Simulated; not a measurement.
# Dy2Pb6, r2SCAN: a self-consistent calculation at fixed positions

Program: an electronic-structure code (development build), plane waves with its own PAW datasets. The cell is a known structure type with other elements put in, at an estimated volume. It was generated, and needn't be a real material.

## Input

Lengths are in Å, energies in eV and positions fractional. Keys for the starting density, mixing and convergence are left out.

```yaml
crystal:
  lattice:
    - [4.878996, 0.0, 0.0]
    - [0.0, 9.757992, 0.0]
    - [0.0, 0.0, 4.878996]
  atoms:
    - { symbol: Dy, position: [0.0, 0.0, 0.0] }
    - { symbol: Dy, position: [0.0, 0.5, 0.0] }
    - { symbol: Pb, position: [0.0, 0.25, 0.5] }
    - { symbol: Pb, position: [0.0, 0.75, 0.5] }
    - { symbol: Pb, position: [0.5, 0.0, 0.5] }
    - { symbol: Pb, position: [0.5, 0.5, 0.5] }
    - { symbol: Pb, position: [0.5, 0.25, 0.0] }
    - { symbol: Pb, position: [0.5, 0.75, 0.0] }
kpoints:
  mp_grid: { grid: [4, 2, 4], shift: [0.5, 0.5, 0.5] }
magnetization:
  spin_polarized: true
  magnetic_field: -7.85
scf:
  occupations: { method: fermi_dirac }
hamiltonian:
  pseudopotentials: { kind: paw }
  xc: r2scan
basis:
  ecutwfc: 500
```

## Result

- Free energy: -92765.2439 eV per cell, -11595.6555 eV per atom (its zero depends on the PAW datasets)
- Energy extrapolated to zero smearing: -92765.0915 eV per cell
- Valence electrons: 124
- k-points at the start of the run: 16 (the crystal's symmetry wasn't imposed)
- Spin: collinear
- Total spin moment of the cell: about -9.2 μB

Electrons near each atom are the smooth valence density's integral over a sphere (radii in Å: Dy 1.40, Pb 1.40). The spheres may overlap, only waves up to 11 Å⁻¹ are summed, and the values aren't ionic charges. The spin moments are the program's own, from other spheres that don't overlap.

| Atom | Electrons | Spin moment, μB |
|---|---|---|
| Dy 1 | 17.75 | -4.54 |
| Dy 2 | 17.75 | -4.54 |
| Pb 3 | 12.05 | 0.00 |
| Pb 4 | 12.05 | 0.00 |
| Pb 5 | 12.05 | 0.00 |
| Pb 6 | 12.05 | 0.00 |
| Pb 7 | 12.05 | 0.00 |
| Pb 8 | 12.05 | 0.00 |

Long-wave Fourier components of the smooth valence density, as its integral over the cell times exp(-iG·r), in electrons:

| h k l | d, Å | Re | Im |
|---|---|---|---|
| 0 0 1 | 4.879 | 10.9 | 0.00 |
| 0 2 0 | 4.879 | 10.9 | 0.00 |
| 1 0 0 | 4.879 | 10.9 | 0.00 |
| 0 2 1 | 3.450 | 10.3 | 0.00 |
| 0 2 -1 | 3.450 | 10.3 | 0.00 |
| 1 0 1 | 3.450 | 10.3 | 0.00 |
| 1 0 -1 | 3.450 | 10.3 | 0.00 |
| 1 2 0 | 3.450 | 10.3 | 0.00 |
| 1 -2 0 | 3.450 | 10.3 | 0.00 |
| 1 2 1 | 2.817 | 65.9 | 0.00 |
| 1 2 -1 | 2.817 | 65.9 | 0.00 |
| 1 -2 1 | 2.817 | 65.9 | 0.00 |
| 1 -2 -1 | 2.817 | 65.9 | 0.00 |
| 0 0 2 | 2.439 | 56.3 | 0.00 |

This state isn't known to be the ground state. An open f shell has many self-consistent states, and a run often ends in a higher one.
